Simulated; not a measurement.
# Pd2Ir4S8, a composed functional: a self-consistent calculation at fixed positions

Program: an electronic-structure code (development build), plane waves with its own PAW datasets. The cell is a known structure type with other elements put in, then strained and with its atoms displaced. It was generated, and needn't be a real material.

## Input

Lengths are in Å, energies in eV and positions fractional. Keys for the starting density, mixing and convergence are left out.

```yaml
crystal:
  lattice:
    - [0.010957, 6.88934, 0.038256]
    - [6.848649, 0.010957, -0.083075]
    - [3.490469, 3.422212, -5.050985]
  atoms:
    - { symbol: Pd, position: [0.977129, 0.985978, 0.994705] }
    - { symbol: Pd, position: [0.761792, 0.254183, 0.495073] }
    - { symbol: Ir, position: [0.841944, 0.593451, 0.792129] }
    - { symbol: Ir, position: [0.405898, 0.615311, 0.237439] }
    - { symbol: Ir, position: [0.397974, 0.626027, 0.73797] }
    - { symbol: Ir, position: [0.405718, 0.138333, 0.233279] }
    - { symbol: S, position: [0.597923, 0.397269, 0.206134] }
    - { symbol: S, position: [0.116218, 0.402922, 0.740718] }
    - { symbol: S, position: [0.14246, 0.363344, 0.221805] }
    - { symbol: S, position: [0.133748, 0.86874, 0.711157] }
    - { symbol: S, position: [0.128335, 0.862672, 0.295127] }
    - { symbol: S, position: [0.60482, 0.352032, 0.816467] }
    - { symbol: S, position: [0.61505, 0.880776, 0.248387] }
    - { symbol: S, position: [0.610676, 0.827745, 0.778396] }
kpoints:
  mp_grid: { grid: [3, 3, 4], shift: [0.0, 0.0, 0.5] }
magnetization:
  spin_polarized: false
scf:
  occupations: { method: gaussian, width: 0.0868 }
  lower_state_search: "off"
hamiltonian:
  pseudopotentials: { kind: paw }
  xc:
    exchange: { pbe: { weight: 1.0, kappa: 0.601, mu: 0.133 } }
    correlation: pbe
basis:
  ecutwfc: 420
```

## Result

- Free energy: -68059.9506 eV per cell, -4861.4250 eV per atom (its zero depends on the PAW datasets)
- Energy extrapolated to zero smearing: -68059.9345 eV per cell
- Valence electrons: 152
- k-points at the start of the run: 18
- Spin: not polarised

Electrons near each atom are the smooth valence density's integral over a sphere (radii in Å: Pd 1.40, Ir 1.40, S 1.32). The spheres may overlap, only waves up to 11 Å⁻¹ are summed, and the values aren't ionic charges.

| Atom | Electrons |
|---|---|
| Pd 1 | 17.63 |
| Pd 2 | 17.42 |
| Ir 3 | 16.74 |
| Ir 4 | 16.44 |
| Ir 5 | 16.24 |
| Ir 6 | 16.85 |
| S 7 | 6.64 |
| S 8 | 5.52 |
| S 9 | 5.55 |
| S 10 | 5.54 |
| S 11 | 5.36 |
| S 12 | 6.02 |
| S 13 | 5.87 |
| S 14 | 5.82 |

Long-wave Fourier components of the smooth valence density, as its integral over the cell times exp(-iG·r), in electrons:

| h k l | d, Å | Re | Im |
|---|---|---|---|
| 0 1 1 | 5.724 | -10.7 | -6.34 |
| 1 0 0 | 5.713 | -12.7 | 3.32 |
| 1 0 1 | 5.654 | -8.29 | 13.8 |
| 0 1 0 | 5.597 | -9.91 | 3.95 |
| 0 0 1 | 5.027 | 7.13 | -0.56 |
| 1 1 1 | 4.865 | 3.89 | 5.09 |
| 1 -1 0 | 4.848 | 4.60 | 1.03 |
| 1 -1 -1 | 3.534 | 27.1 | -3.10 |
| 1 1 2 | 3.512 | 26.7 | 2.14 |
| 1 1 0 | 3.480 | 26.7 | -2.63 |
| 1 -1 1 | 3.447 | 25.7 | -3.98 |
| 2 0 1 | 3.445 | 24.8 | -3.98 |
| 0 2 1 | 3.424 | 25.7 | 2.43 |
| 0 1 2 | 3.039 | 24.3 | -24.2 |

This state isn't known to be the ground state.
